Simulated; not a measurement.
# Ba2I2F2, LDA with spin-orbit coupling: a self-consistent calculation at fixed positions

Program: an electronic-structure code (development build), plane waves with its own PAW datasets. The cell is a known structure type with other elements put in, at an estimated volume, with no exact symmetry. It was generated, and needn't be a real material.

## Input

Lengths are in Å, energies in eV and positions fractional. Keys for the starting density, mixing and convergence are left out.

```yaml
crystal:
  lattice:
    - [4.60932916, 0.04062782, -0.03826726]
    - [0.04062782, 4.61335735, -0.02507262]
    - [-0.06546679, -0.04289411, 8.10354588]
  atoms:
    - { symbol: Ba, position: [0.228622, 0.263904, 0.173932] }
    - { symbol: Ba, position: [0.713708, 0.715262, 0.832227] }
    - { symbol: I, position: [0.265705, 0.257028, 0.663412] }
    - { symbol: I, position: [0.7774, 0.788675, 0.344073] }
    - { symbol: F, position: [0.728436, 0.247078, 9.0e-05] }
    - { symbol: F, position: [0.253764, 0.779756, 0.016123] }
kpoints:
  mp_grid: { grid: [4, 4, 3], shift: [0.5, 0.0, 0.5] }
magnetization:
  noncollinear: true
  spin_orbit: true
scf:
  occupations: { method: fermi_dirac }
hamiltonian:
  pseudopotentials: { kind: paw_fr }
  xc: lda
basis:
  ecutwfc: 420
```

## Result

- Free energy: -27885.2940 eV per cell, -4647.5490 eV per atom (its zero depends on the PAW datasets)
- Energy extrapolated to zero smearing: -27885.2940 eV per cell
- Valence electrons: 68
- k-points at the start of the run: 24
- Spin: spinor wavefunctions, with every site's spin moment under 0.01 μB

Electrons near each atom are the smooth valence density's integral over a sphere (radii in Å: Ba 1.40, I 1.40, F 0.96). The spheres may overlap, only waves up to 11 Å⁻¹ are summed, and the values aren't ionic charges.

| Atom | Electrons |
|---|---|
| Ba 1 | 7.34 |
| Ba 2 | 7.34 |
| I 3 | 15.16 |
| I 4 | 15.15 |
| F 5 | 6.67 |
| F 6 | 6.67 |

Long-wave Fourier components of the smooth valence density, as the integral over the cell of the density times exp(-iG·r), in electrons:

| h k l | d, Å | Re | Im |
|---|---|---|---|
| 0 0 1 | 8.102 | 4.66 | -0.47 |
| 0 1 0 | 4.613 | 2.14 | -0.61 |
| 1 0 0 | 4.608 | -0.60 | -0.29 |
| 0 0 2 | 4.051 | -4.05 | -0.54 |
| 1 0 -1 | 4.034 | -13.1 | 4.18 |
| 0 1 -1 | 4.027 | -13.3 | 3.37 |
| 0 1 1 | 3.991 | 11.5 | -3.99 |
| 1 0 1 | 3.978 | 9.48 | -4.78 |
| 1 1 0 | 3.289 | -17.1 | 3.75 |
| 1 -1 0 | 3.232 | 17.8 | -0.53 |
| 1 1 -1 | 3.068 | 15.0 | -3.14 |
| 1 0 -2 | 3.067 | 24.6 | -0.24 |
| 0 1 -2 | 3.060 | 24.2 | -1.04 |
| 0 1 2 | 3.028 | -22.0 | 3.12 |

This state isn't known to be the ground state.
